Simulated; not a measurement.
# Br6TeRb2, PBE: a self-consistent calculation at fixed positions

Program: an electronic-structure code (development build), plane waves with its own PAW datasets. The cell is a slab in vacuum. It was generated, and needn't be a real material.

## Input

Lengths are in Å, energies in eV and positions fractional. Keys for the starting density, mixing and convergence are left out.

```yaml
crystal:
  lattice:
    - [7.770769, 0.0, 0.0]
    - [-4.059836, 12.623117, 0.0]
    - [0.0, 0.0, 18.76720996]
  atoms:
    - { symbol: Br, position: [0.484661, 0.917451, 0.53618634] }
    - { symbol: Br, position: [0.427661, 0.428066, 0.54708238] }
    - { symbol: Br, position: [0.841718, 0.634943, 0.46302032] }
    - { symbol: Br, position: [0.823416, 0.146917, 0.46259202] }
    - { symbol: Br, position: [0.966247, 0.927105, 0.54074961] }
    - { symbol: Br, position: [0.296649, 0.64156, 0.45402854] }
    - { symbol: Te, position: [0.132967, 0.777042, 0.50242398] }
    - { symbol: Rb, position: [0.331983, 0.146194, 0.45291762] }
    - { symbol: Rb, position: [0.947068, 0.424384, 0.5378464] }
kpoints:
  mp_grid: { grid: [3, 2, 1], shift: [0.0, 0.5, 0.0] }
magnetization:
  spin_polarized: false
scf:
  occupations: { method: fermi_dirac }
  lower_state_search: "off"
hamiltonian:
  pseudopotentials: { kind: paw }
  xc: pbe
efield:
  axis: 3
  dipole_correction: true
  amplitude: -0.096
basis:
  ecutwfc: 420
```

## Result

- Free energy: -30220.0437 eV per cell, -3357.7826 eV per atom (its zero depends on the PAW datasets)
- Energy extrapolated to zero smearing: -30219.9003 eV per cell
- Valence electrons: 76
- k-points at the start of the run: 3
- Spin: not polarised

Electrons near each atom are the smooth valence density's integral over a sphere (radii in Å: Br 1.40, Te 1.40, Rb 1.40). The spheres may overlap, only waves up to 11 Å⁻¹ are summed, and the values aren't ionic charges.

| Atom | Electrons |
|---|---|
| Br 1 | 5.93 |
| Br 2 | 5.95 |
| Br 3 | 6.03 |
| Br 4 | 5.95 |
| Br 5 | 5.95 |
| Br 6 | 5.98 |
| Te 7 | 13.82 |
| Rb 8 | 7.41 |
| Rb 9 | 7.42 |

Long-wave Fourier components of the smooth valence density, as its integral over the cell times exp(-iG·r), in electrons:

| h k l | d, Å | Re | Im |
|---|---|---|---|
| 0 0 1 | 18.767 | -72.4 | 0.01 |
| 0 1 0 | 12.623 | 1.47 | 12.9 |
| 0 1 1 | 10.474 | -2.00 | -13.5 |
| 0 1 -1 | 10.474 | -1.05 | -12.0 |
| 0 0 2 | 9.384 | 62.4 | -0.04 |
| 0 1 2 | 7.531 | 2.59 | 13.8 |
| 0 1 -2 | 7.531 | 0.77 | 11.1 |
| 1 -1 0 | 7.455 | -11.2 | -11.0 |
| 1 0 0 | 7.398 | 11.4 | -11.7 |
| 1 -1 1 | 6.929 | 10.3 | 11.6 |
| 1 -1 -1 | 6.929 | 11.8 | 10.1 |
| 1 0 1 | 6.882 | -12.1 | 11.6 |
| 1 0 -1 | 6.882 | -10.6 | 11.0 |
| 0 2 0 | 6.312 | -3.98 | 0.68 |

This state isn't known to be the ground state.
